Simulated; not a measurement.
# ZrF6Sr2, PBE: a self-consistent calculation at fixed positions

Program: an electronic-structure code (development build), plane waves with its own PAW datasets. The cell is a known structure type with other elements put in, at an estimated volume. It was generated, and needn't be a real material.

## Input

Lengths are in Å, energies in eV and positions fractional. Keys for the starting density, mixing and convergence are left out.

```yaml
crystal:
  lattice:
    - [3.030716, 5.249352, 0.0]
    - [-3.030716, 5.249352, 0.0]
    - [0.0, 0.0, 4.737562]
  atoms:
    - { symbol: Zr, position: [0.0, 0.0, 0.0] }
    - { symbol: F, position: [0.16, 0.68, 0.198] }
    - { symbol: F, position: [0.16, 0.16, 0.198] }
    - { symbol: F, position: [0.68, 0.16, 0.198] }
    - { symbol: F, position: [0.84, 0.32, 0.802] }
    - { symbol: F, position: [0.32, 0.84, 0.802] }
    - { symbol: F, position: [0.84, 0.84, 0.802] }
    - { symbol: Sr, position: [0.3333, 0.3334, 0.692] }
    - { symbol: Sr, position: [0.6667, 0.6666, 0.308] }
kpoints:
  mp_grid: { grid: [4, 4, 4], shift: [0.0, 0.0, 0.0] }
magnetization:
  spin_polarized: false
scf:
  occupations: { method: fermi_dirac }
  lower_state_search: "off"
hamiltonian:
  pseudopotentials: { kind: paw }
  xc: pbe
basis:
  ecutwfc: 420
```

## Result

- Free energy: -16132.0082 eV per cell, -1792.4454 eV per atom (its zero depends on the PAW datasets)
- Energy extrapolated to zero smearing: -16131.9200 eV per cell
- Valence electrons: 74
- k-points at the start of the run: 24
- Spin: not polarised

Electrons near each atom are the smooth valence density's integral over a sphere (radii in Å: Zr 1.40, F 0.96, Sr 1.40). The spheres may overlap, only waves up to 11 Å⁻¹ are summed, and the values aren't ionic charges.

| Atom | Electrons |
|---|---|
| Zr 1 | 11.40 |
| F 2 | 6.77 |
| F 3 | 6.77 |
| F 4 | 6.77 |
| F 5 | 6.77 |
| F 6 | 6.77 |
| F 7 | 6.77 |
| Sr 8 | 7.94 |
| Sr 9 | 7.94 |

Long-wave Fourier components of the smooth valence density, as its integral over the cell times exp(-iG·r), in electrons:

| h k l | d, Å | Re | Im |
|---|---|---|---|
| 0 1 0 | 5.249 | 10.2 | 0.00 |
| 1 0 0 | 5.249 | 10.2 | 0.00 |
| 1 1 0 | 5.249 | 10.2 | 0.00 |
| 0 0 1 | 4.738 | 15.9 | 0.00 |
| 0 1 1 | 3.517 | 11.3 | 0.00 |
| 0 1 -1 | 3.517 | 11.2 | 0.00 |
| 1 0 1 | 3.517 | 11.3 | 0.00 |
| 1 0 -1 | 3.517 | 11.2 | 0.00 |
| 1 1 1 | 3.517 | 11.2 | 0.00 |
| 1 1 -1 | 3.517 | 11.3 | 0.00 |
| 1 2 0 | 3.031 | 4.39 | 0.00 |
| 1 -1 0 | 3.031 | 4.39 | 0.00 |
| 2 1 0 | 3.031 | 4.39 | 0.00 |
| 0 2 0 | 2.625 | -13.9 | 0.00 |

This state isn't known to be the ground state.
